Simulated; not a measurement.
# Bi2Pd4O8Li2, PBE: a self-consistent calculation at fixed positions

Program: an electronic-structure code (development build), plane waves with its own PAW datasets. The cell is strained, with displaced atoms. It was generated, and needn't be a real material.

## Input

Lengths are in Å, energies in eV and positions fractional. Keys for the starting density, mixing and convergence are left out.

```yaml
crystal:
  lattice:
    - [7.039481, 0.061462, -0.044378]
    - [0.061462, 6.959076, -0.073666]
    - [-0.02797, -0.046429, 4.439264]
  atoms:
    - { symbol: Bi, position: [0.237415, 0.255538, 0.496277] }
    - { symbol: Bi, position: [0.748607, 0.745943, 0.48833] }
    - { symbol: Pd, position: [0.01283, 0.013019, 0.010228] }
    - { symbol: Pd, position: [0.498783, 0.000716, 0.000362] }
    - { symbol: Pd, position: [0.50828, 0.496709, 0.998072] }
    - { symbol: Pd, position: [0.006409, 0.491802, 0.022662] }
    - { symbol: O, position: [0.255156, 0.98093, 0.235001] }
    - { symbol: O, position: [0.520495, 0.251509, 0.207139] }
    - { symbol: O, position: [0.248788, 0.521777, 0.226635] }
    - { symbol: O, position: [0.981961, 0.241815, 0.242415] }
    - { symbol: O, position: [0.735443, 0.020154, 0.757421] }
    - { symbol: O, position: [0.021587, 0.751122, 0.745843] }
    - { symbol: O, position: [0.739614, 0.472651, 0.756163] }
    - { symbol: O, position: [0.478582, 0.736711, 0.757015] }
    - { symbol: Li, position: [0.751743, 0.250195, 0.492415] }
    - { symbol: Li, position: [0.242853, 0.747896, 0.516099] }
kpoints:
  mp_grid: { grid: [3, 3, 4], shift: [0.0, 0.0, 0.5] }
magnetization:
  spin_polarized: false
scf:
  occupations: { method: fermi_dirac }
  lower_state_search: "off"
hamiltonian:
  pseudopotentials: { kind: paw }
  xc: pbe
basis:
  ecutwfc: 420
```

## Result

- Free energy: -57629.0078 eV per cell, -3601.8130 eV per atom (its zero depends on the PAW datasets)
- Energy extrapolated to zero smearing: -57629.0016 eV per cell
- Valence electrons: 156
- k-points at the start of the run: 18
- Spin: not polarised

Electrons near each atom are the smooth valence density's integral over a sphere (radii in Å: Bi 1.40, Pd 1.40, O 0.95, Li 1.40). The spheres may overlap, only waves up to 11 Å⁻¹ are summed, and the values aren't ionic charges.

| Atom | Electrons |
|---|---|
| Bi 1 | 12.85 |
| Bi 2 | 12.77 |
| Pd 3 | 17.58 |
| Pd 4 | 17.58 |
| Pd 5 | 17.66 |
| Pd 6 | 17.45 |
| O 7 | 5.67 |
| O 8 | 5.68 |
| O 9 | 5.67 |
| O 10 | 5.76 |
| O 11 | 5.62 |
| O 12 | 5.60 |
| O 13 | 5.64 |
| O 14 | 5.64 |
| Li 15 | 3.51 |
| Li 16 | 3.60 |

Long-wave Fourier components of the smooth valence density, as its integral over the cell times exp(-iG·r), in electrons:

| h k l | d, Å | Re | Im |
|---|---|---|---|
| 1 0 0 | 7.038 | -0.07 | -1.38 |
| 0 1 0 | 6.957 | -1.00 | -2.79 |
| 1 1 0 | 4.991 | -11.9 | -3.63 |
| 1 -1 0 | 4.905 | 12.4 | 1.09 |
| 0 0 1 | 4.438 | 35.2 | -3.38 |
| 0 1 -1 | 3.778 | 17.3 | -3.77 |
| 1 0 -1 | 3.775 | 14.1 | 2.06 |
| 1 0 1 | 3.733 | -18.8 | -5.27 |
| 0 1 1 | 3.707 | -16.2 | -3.17 |
| 2 0 0 | 3.519 | 28.5 | -7.42 |
| 0 2 0 | 3.479 | 28.1 | -1.13 |
| 1 1 -1 | 3.357 | 14.2 | -3.73 |
| 1 -1 1 | 3.301 | -13.0 | -1.05 |
| 1 -1 -1 | 3.281 | -13.6 | -1.12 |

This state isn't known to be the ground state.
